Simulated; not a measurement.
# Cl2Na2O4H8, a composed functional: a self-consistent calculation at fixed positions

Program: an electronic-structure code (development build), plane waves with its own PAW datasets. The cell is a crystal's, with a point defect. It was generated, and needn't be a real material.

## Input

Lengths are in Å, energies in eV and positions fractional. Keys for the starting density, mixing and convergence are left out.

```yaml
crystal:
  lattice:
    - [5.521359, -0.053173, 0.045841]
    - [-2.806178, 6.100329, -0.014722]
    - [-0.886212, -2.894403, 5.901197]
  atoms:
    - { symbol: Cl, position: [0.142408, 0.879821, 0.222488] }
    - { symbol: Cl, position: [0.858596, 0.124526, 0.777899] }
    - { symbol: Na, position: [0.818977, 0.641858, 0.477039] }
    - { symbol: Na, position: [0.1875, 0.364799, 0.519569] }
    - { symbol: O, position: [0.392233, 0.519485, 0.278746] }
    - { symbol: H, position: [0.625972, 0.490029, 0.713544] }
    - { symbol: O, position: [0.220613, 0.713627, 0.714519] }
    - { symbol: O, position: [0.780075, 0.269558, 0.297694] }
    - { symbol: H, position: [0.381952, 0.857652, 0.753042] }
    - { symbol: H, position: [0.626294, 0.154122, 0.267965] }
    - { symbol: H, position: [0.211911, 0.75422, 0.844381] }
    - { symbol: H, position: [0.792265, 0.226075, 0.136604] }
    - { symbol: H, position: [0.291989, 0.37303, 0.14747] }
    - { symbol: O, position: [0.723117, 0.632878, 0.847141] }
    - { symbol: H, position: [0.337479, 0.626904, 0.279502] }
    - { symbol: H, position: [0.643272, 0.369819, 0.714551] }
kpoints:
  mp_grid: { grid: [4, 4, 3], shift: [0.5, 0.0, 0.5] }
magnetization:
  spin_polarized: false
scf:
  occupations: { method: fermi_dirac, width: 0.0213 }
  lower_state_search: "off"
hamiltonian:
  pseudopotentials: { kind: paw }
  xc: { exchange: { slater: 0.57, b88: 0.43 }, correlation: vwn5 }
basis:
  ecutwfc: 420
```

## Result

- Free energy: -7486.4613 eV per cell, -467.9038 eV per atom (its zero depends on the PAW datasets)
- Energy extrapolated to zero smearing: -7486.4613 eV per cell
- Valence electrons: 64
- k-points at the start of the run: 24
- Spin: not polarised

Electrons near each atom are the smooth valence density's integral over a sphere (radii in Å: Cl 1.28, Na 1.40, O 0.95, H 0.66). The spheres may overlap, only waves up to 11 Å⁻¹ are summed, and the values aren't ionic charges.

| Atom | Electrons |
|---|---|
| Cl 1 | 6.17 |
| Cl 2 | 6.14 |
| Na 3 | 8.43 |
| Na 4 | 8.45 |
| O 5 | 6.13 |
| H 6 | 1.30 |
| O 7 | 6.22 |
| O 8 | 6.13 |
| H 9 | 1.21 |
| H 10 | 1.58 |
| H 11 | 1.52 |
| H 12 | 0.90 |
| H 13 | 1.14 |
| O 14 | 5.69 |
| H 15 | 1.26 |
| H 16 | 0.58 |

Long-wave Fourier components of the smooth valence density, as its integral over the cell times exp(-iG·r), in electrons:

| h k l | d, Å | Re | Im |
|---|---|---|---|
| 0 0 1 | 5.912 | -13.7 | -0.80 |
| 0 1 0 | 5.455 | -14.5 | 4.34 |
| 0 1 -1 | 5.349 | 16.4 | 0.85 |
| 1 -1 0 | 5.046 | 1.40 | 1.43 |
| 1 0 0 | 4.739 | 7.76 | 1.64 |
| 1 0 -1 | 4.445 | -1.06 | 0.03 |
| 1 -1 1 | 3.980 | -5.55 | -2.36 |
| 1 -1 -1 | 3.711 | 0.47 | -1.62 |
| 0 1 1 | 3.343 | 3.47 | 3.13 |
| 0 1 -2 | 3.270 | -5.10 | 2.18 |
| 1 0 1 | 3.233 | -6.67 | 5.16 |
| 1 1 -1 | 3.230 | 7.41 | 2.72 |
| 1 -2 1 | 3.197 | -9.64 | 0.97 |
| 1 -2 0 | 3.143 | -25.6 | -4.94 |

This state isn't known to be the ground state.
